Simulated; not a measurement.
# Sr2CdO2Br2, PBE: a self-consistent calculation at fixed positions

Program: an electronic-structure code (development build), plane waves with its own PAW datasets. The cell is a known structure type with other elements put in, then strained and with its atoms displaced. It was generated, and needn't be a real material.

## Input

Lengths are in Å, energies in eV and positions fractional. Keys for the starting density, mixing and convergence are left out.

```yaml
crystal:
  lattice:
    - [-0.020102, 3.989975, 0.007392]
    - [3.920323, -0.020102, -0.006806]
    - [1.964722, 1.969067, -8.593768]
  atoms:
    - { symbol: Sr, position: [0.402241, 0.390144, 0.211506], spin: 0.1429 }
    - { symbol: Sr, position: [0.610392, 0.608901, 0.786375], spin: 0.1429 }
    - { symbol: Cd, position: [0.007575, 0.996029, 0.999279], spin: 0.1429 }
    - { symbol: O, position: [0.502826, 0.012597, 0.999137], spin: 0.1429 }
    - { symbol: O, position: [0.016874, 0.502596, 0.994193], spin: 0.1429 }
    - { symbol: Br, position: [0.139975, 0.140761, 0.712249], spin: 0.1429 }
    - { symbol: Br, position: [0.857003, 0.850448, 0.29281], spin: 0.1429 }
kpoints:
  mp_grid: { grid: [5, 5, 2], shift: [0.0, 0.0, 0.0] }
magnetization:
  spin_polarized: true
scf:
  occupations: { method: fermi_dirac, width: 0.0872 }
hamiltonian:
  pseudopotentials: { kind: paw }
  xc: pbe
basis:
  ecutwfc: 420
total_charge: 1.0
```

## Result

- Free energy: -22058.3997 eV per cell, -3151.2000 eV per atom (its zero depends on the PAW datasets)
- Energy extrapolated to zero smearing: -22058.3917 eV per cell
- Valence electrons: 65
- k-points at the start of the run: 26
- Spin: collinear, with every site's spin moment under 0.01 μB

Electrons near each atom are the smooth valence density's integral over a sphere (radii in Å: Sr 1.40, Cd 1.40, O 0.95, Br 1.40). The spheres may overlap, only waves up to 11 Å⁻¹ are summed, and the values aren't ionic charges.

| Atom | Electrons |
|---|---|
| Sr 1 | 8.10 |
| Sr 2 | 8.11 |
| Cd 3 | 19.67 |
| O 4 | 5.70 |
| O 5 | 5.72 |
| Br 6 | 6.29 |
| Br 7 | 6.27 |

Long-wave Fourier components of the smooth valence density, as its integral over the cell times exp(-iG·r), in electrons:

| h k l | d, Å | Re | Im |
|---|---|---|---|
| 0 0 1 | 8.594 | 31.5 | 0.41 |
| 0 0 2 | 4.297 | 7.08 | 0.69 |
| 1 0 0 | 3.890 | 11.1 | -0.75 |
| 1 0 1 | 3.883 | 11.0 | -0.68 |
| 0 1 1 | 3.825 | 10.8 | -0.07 |
| 0 1 0 | 3.819 | 11.1 | 0.18 |
| 1 0 -1 | 3.280 | 12.0 | -1.65 |
| 1 0 2 | 3.268 | 12.2 | -0.65 |
| 0 1 2 | 3.240 | 12.0 | -0.04 |
| 0 1 -1 | 3.230 | 12.3 | -0.13 |
| 0 0 3 | 2.865 | 19.4 | 0.43 |
| 1 -1 0 | 2.811 | 17.7 | -1.26 |
| 1 1 1 | 2.782 | 17.5 | 0.40 |
| 1 -1 -1 | 2.675 | 5.15 | -0.77 |

This state isn't known to be the ground state.
